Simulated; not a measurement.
# SrGaHSiV2O4, a composed functional: a self-consistent calculation at fixed positions

Program: an electronic-structure code (development build), plane waves with its own PAW datasets. The cell is a stack of two films. It was generated, and needn't be a real material.

## Input

Lengths are in Å, energies in eV and positions fractional. Keys for the starting density, mixing and convergence are left out.

```yaml
crystal:
  lattice:
    - [4.277092, -0.000204, -0.020829]
    - [-0.000223, 4.659961, 0.032199]
    - [-0.033786, 0.047765, 6.847563]
  atoms:
    - { symbol: Sr, position: [0.528877, 0.667109, 0.079496] }
    - { symbol: Ga, position: [0.511283, 0.224053, 0.429627] }
    - { symbol: H, position: [0.526335, 0.586392, 0.434018] }
    - { symbol: Si, position: [0.019774, 0.122875, 0.257011] }
    - { symbol: V, position: [0.268182, 0.518005, 0.809417] }
    - { symbol: V, position: [0.756201, 0.030975, 0.614936] }
    - { symbol: O, position: [0.586303, 0.840855, 0.823125] }
    - { symbol: O, position: [0.432276, 0.358092, 0.609362] }
    - { symbol: O, position: [0.964758, 0.225851, 0.835231] }
    - { symbol: O, position: [0.100904, 0.730903, 0.619502] }
kpoints:
  mp_grid: { grid: [4, 4, 3], shift: [0.0, 0.5, 0.0] }
magnetization:
  spin_polarized: false
scf:
  occupations: { method: fermi_dirac }
  lower_state_search: "off"
hamiltonian:
  pseudopotentials: { kind: paw }
  xc: { exchange: b88, correlation: pbe }
total_charge: -1
basis:
  ecutwfc: 420
```

## Result

- Free energy: -16094.3744 eV per cell, -1609.4374 eV per atom (its zero depends on the PAW datasets)
- Energy extrapolated to zero smearing: -16094.2452 eV per cell
- Valence electrons: 79
- k-points at the start of the run: 24
- Spin: not polarised

Electrons near each atom are the smooth valence density's integral over a sphere (radii in Å: Sr 1.40, Ga 1.40, H 0.66, Si 1.40, V 1.40, O 0.95). The spheres may overlap, only waves up to 11 Å⁻¹ are summed, and the values aren't ionic charges.

| Atom | Electrons |
|---|---|
| Sr 1 | 8.74 |
| Ga 2 | 15.35 |
| H 3 | 0.65 |
| Si 4 | 3.26 |
| V 5 | 13.93 |
| V 6 | 13.51 |
| O 7 | 5.85 |
| O 8 | 6.25 |
| O 9 | 5.64 |
| O 10 | 5.67 |

Long-wave Fourier components of the smooth valence density, as its integral over the cell times exp(-iG·r), in electrons:

| h k l | d, Å | Re | Im |
|---|---|---|---|
| 0 0 1 | 6.847 | -12.2 | 23.4 |
| 0 1 0 | 4.660 | -0.98 | -6.38 |
| 1 0 0 | 4.277 | -16.2 | 0.56 |
| 0 1 1 | 3.877 | -12.9 | 11.6 |
| 0 1 -1 | 3.828 | -6.44 | 16.1 |
| 1 0 -1 | 3.643 | 1.97 | -9.94 |
| 1 0 1 | 3.611 | 8.35 | 0.18 |
| 0 0 2 | 3.423 | -1.52 | -0.41 |
| 1 1 0 | 3.151 | 7.00 | 22.0 |
| 1 -1 0 | 3.151 | 1.84 | 16.7 |
| 1 -1 -1 | 2.881 | 22.3 | 17.8 |
| 1 1 1 | 2.865 | -14.0 | -21.5 |
| 1 1 -1 | 2.860 | 9.05 | -25.0 |
| 1 -1 1 | 2.844 | -14.5 | 13.2 |

This state isn't known to be the ground state.
